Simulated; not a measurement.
# Sn8Cu2La2, LDA: a self-consistent calculation at fixed positions

Program: an electronic-structure code (development build), plane waves with its own PAW datasets. The cell is a known structure type with other elements put in, at an estimated volume. It was generated, and needn't be a real material.

## Input

Lengths are in Å, energies in eV and positions fractional. Keys for the starting density, mixing and convergence are left out.

```yaml
crystal:
  lattice:
    - [0.0, 6.89343668, 0.0]
    - [6.89343668, 0.0, 0.0]
    - [3.44671884, 3.44671884, -5.81022832]
  atoms:
    - { symbol: Sn, position: [0.70283, 0.52337, 0.2738] }
    - { symbol: Sn, position: [0.52337, 0.02337, 0.2738] }
    - { symbol: Sn, position: [0.02337, 0.20283, 0.2738] }
    - { symbol: Sn, position: [0.20283, 0.70283, 0.2738] }
    - { symbol: Sn, position: [0.79717, 0.29717, 0.7262] }
    - { symbol: Sn, position: [0.97663, 0.79717, 0.7262] }
    - { symbol: Sn, position: [0.47663, 0.97663, 0.7262] }
    - { symbol: Sn, position: [0.29717, 0.47663, 0.7262] }
    - { symbol: Cu, position: [0.25, 0.25, 0.5] }
    - { symbol: Cu, position: [0.75, 0.75, 0.5] }
    - { symbol: La, position: [0.0, 0.0, 0.0] }
    - { symbol: La, position: [0.5, 0.5, 0.0] }
kpoints:
  mp_grid: { grid: [3, 3, 3], shift: [0.0, 0.0, 0.5] }
magnetization:
  spin_polarized: false
scf:
  occupations: { method: methfessel_paxton, width: 0.1017 }
  lower_state_search: "off"
hamiltonian:
  pseudopotentials: { kind: paw }
  xc: lda
basis:
  ecutwfc: 420
```

## Result

- Free energy: -72299.4084 eV per cell, -6024.9507 eV per atom (its zero depends on the PAW datasets)
- Energy extrapolated to zero smearing: -72299.4092 eV per cell
- Valence electrons: 172
- k-points at the start of the run: 6
- Spin: not polarised

Electrons near each atom are the smooth valence density's integral over a sphere (radii in Å: Sn 1.40, Cu 1.40, La 1.40). The spheres may overlap, only waves up to 11 Å⁻¹ are summed, and the values aren't ionic charges.

| Atom | Electrons |
|---|---|
| Sn 1 | 12.30 |
| Sn 2 | 12.30 |
| Sn 3 | 12.30 |
| Sn 4 | 12.30 |
| Sn 5 | 12.30 |
| Sn 6 | 12.30 |
| Sn 7 | 12.30 |
| Sn 8 | 12.30 |
| Cu 9 | 18.55 |
| Cu 10 | 18.55 |
| La 11 | 8.52 |
| La 12 | 8.52 |

Long-wave Fourier components of the smooth valence density, as its integral over the cell times exp(-iG·r), in electrons:

| h k l | d, Å | Re | Im |
|---|---|---|---|
| 0 0 1 | 5.810 | -32.8 | 0.00 |
| 1 1 1 | 4.874 | 23.3 | 0.00 |
| 1 -1 0 | 4.874 | 23.3 | 0.00 |
| 1 1 2 | 3.734 | -17.4 | 0.00 |
| 1 -1 1 | 3.734 | -17.4 | 0.00 |
| 1 -1 -1 | 3.734 | -17.4 | 0.00 |
| 1 1 0 | 3.734 | -17.4 | 0.00 |
| 0 2 1 | 3.447 | 9.67 | 0.00 |
| 2 0 1 | 3.447 | 9.67 | 0.00 |
| 1 2 1 | 2.980 | 32.2 | 0.00 |
| 1 2 2 | 2.980 | 32.2 | 0.00 |
| 1 -2 0 | 2.980 | -32.2 | 0.00 |
| 1 -2 -1 | 2.980 | -32.2 | 0.00 |
| 2 1 1 | 2.980 | -32.2 | 0.00 |

This state isn't known to be the ground state.
